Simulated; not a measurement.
# Ce2Sn2Ir2, PBE: a self-consistent calculation at fixed positions

Program: an electronic-structure code (development build), plane waves with its own PAW datasets. The cell is a known structure type with other elements put in, then strained and with its atoms displaced. It was generated, and needn't be a real material.

## Input

Lengths are in Å, energies in eV and positions fractional. Keys for the starting density, mixing and convergence are left out.

```yaml
crystal:
  lattice:
    - [2.278315, 4.063865, -0.061768]
    - [-2.307219, 4.080553, -0.06126]
    - [-0.000828, -0.115944, 7.60881]
  atoms:
    - { symbol: Ce, position: [0.022132, 0.946431, 0.034776] }
    - { symbol: Ce, position: [0.057776, 0.969581, 0.538001] }
    - { symbol: Sn, position: [0.650959, 0.648543, 0.77886] }
    - { symbol: Sn, position: [0.330837, 0.279361, 0.362934] }
    - { symbol: Ir, position: [0.691009, 0.703459, 0.185416] }
    - { symbol: Ir, position: [0.436788, 0.324307, 0.712753] }
kpoints:
  mp_grid: { grid: [5, 5, 3], shift: [0.0, 0.5, 0.5] }
magnetization:
  spin_polarized: false
scf:
  occupations: { method: fermi_dirac, width: 0.0311 }
  lower_state_search: "off"
hamiltonian:
  pseudopotentials: { kind: paw }
  xc: pbe
basis:
  ecutwfc: 420
```

## Result

- Free energy: -49071.4804 eV per cell, -8178.5801 eV per atom (its zero depends on the PAW datasets)
- Energy extrapolated to zero smearing: -49071.4643 eV per cell
- Valence electrons: 86
- k-points at the start of the run: 38
- Spin: not polarised

Electrons near each atom are the smooth valence density's integral over a sphere (radii in Å: Ce 1.40, Sn 1.40, Ir 1.40). The spheres may overlap, only waves up to 11 Å⁻¹ are summed, and the values aren't ionic charges.

| Atom | Electrons |
|---|---|
| Ce 1 | 9.41 |
| Ce 2 | 9.53 |
| Sn 3 | 12.71 |
| Sn 4 | 12.48 |
| Ir 5 | 15.93 |
| Ir 6 | 16.24 |

Long-wave Fourier components of the smooth valence density, as its integral over the cell times exp(-iG·r), in electrons:

| h k l | d, Å | Re | Im |
|---|---|---|---|
| 0 0 1 | 7.606 | -3.38 | 3.89 |
| 1 1 0 | 4.071 | -6.51 | 1.85 |
| 0 1 0 | 4.008 | -4.06 | 2.54 |
| 1 0 0 | 3.983 | -13.9 | 2.87 |
| 0 0 2 | 3.803 | -18.2 | -6.91 |
| 1 1 -1 | 3.635 | 4.41 | -21.2 |
| 0 1 -1 | 3.567 | -6.26 | 21.0 |
| 1 0 -1 | 3.551 | 2.19 | 21.6 |
| 1 1 1 | 3.545 | -3.74 | 3.20 |
| 0 1 1 | 3.525 | 5.86 | 8.83 |
| 1 0 1 | 3.507 | 4.01 | 4.79 |
| 1 1 -2 | 2.822 | 16.8 | 7.07 |
| 0 1 -2 | 2.779 | 7.94 | 1.11 |
| 1 0 -2 | 2.772 | 13.2 | -6.94 |

This state isn't known to be the ground state.
